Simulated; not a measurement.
# InSe, r2SCAN: a self-consistent calculation at fixed positions

Program: an electronic-structure code (development build), plane waves with its own PAW datasets. The cell is a known structure type with other elements put in, at an estimated volume, with no exact symmetry. It was generated, and needn't be a real material.

## Input

Lengths are in Å, energies in eV and positions fractional. Keys for the starting density, mixing and convergence are left out.

```yaml
crystal:
  lattice:
    - [-0.00671306, 3.0246285, 2.99024253]
    - [3.00047366, 0.00033306, 2.98319641]
    - [2.9997527, 3.01686142, 0.00105403]
  atoms:
    - { symbol: In, position: [0.983656, 0.012986, 0.983208] }
    - { symbol: Se, position: [0.495087, 0.523345, 0.485969] }
kpoints:
  mp_grid: { grid: [5, 5, 5], shift: [0.5, 0.5, 0.5] }
magnetization:
  spin_polarized: false
scf:
  occupations: { method: cold, width: 0.032 }
  lower_state_search: "off"
hamiltonian:
  pseudopotentials: { kind: paw }
  xc: r2scan
basis:
  ecutwfc: 500
```

## Result

- Free energy: -11091.0121 eV per cell, -5545.5061 eV per atom (its zero depends on the PAW datasets)
- Energy extrapolated to zero smearing: -11091.0121 eV per cell
- Valence electrons: 29
- k-points at the start of the run: 63
- Spin: not polarised

Electrons near each atom are the smooth valence density's integral over a sphere (radii in Å: In 1.40, Se 1.40). The spheres may overlap, only waves up to 11 Å⁻¹ are summed, and the values aren't ionic charges.

| Atom | Electrons |
|---|---|
| In 1 | 11.24 |
| Se 2 | 14.96 |

Long-wave Fourier components of the smooth valence density, as its integral over the cell times exp(-iG·r), in electrons:

| h k l | d, Å | Re | Im |
|---|---|---|---|
| 1 0 0 | 3.476 | -3.49 | 0.50 |
| 1 1 1 | 3.466 | -3.51 | 1.39 |
| 0 1 0 | 3.465 | -3.35 | 1.05 |
| 0 0 1 | 3.464 | -3.45 | -0.16 |
| 1 0 1 | 3.021 | 18.3 | 2.86 |
| 0 1 1 | 3.003 | 18.4 | -0.46 |
| 1 1 0 | 2.986 | 18.3 | -1.11 |
| 1 -1 0 | 2.132 | 13.2 | 2.41 |
| 1 1 2 | 2.127 | 13.3 | 1.70 |
| 2 1 1 | 2.127 | 13.3 | 1.21 |
| 0 1 -1 | 2.121 | 13.1 | -2.87 |
| 1 0 -1 | 2.120 | 13.4 | -0.48 |
| 1 2 1 | 2.115 | 13.2 | -1.18 |
| 2 0 1 | 1.821 | -2.97 | 0.22 |

This state isn't known to be the ground state.
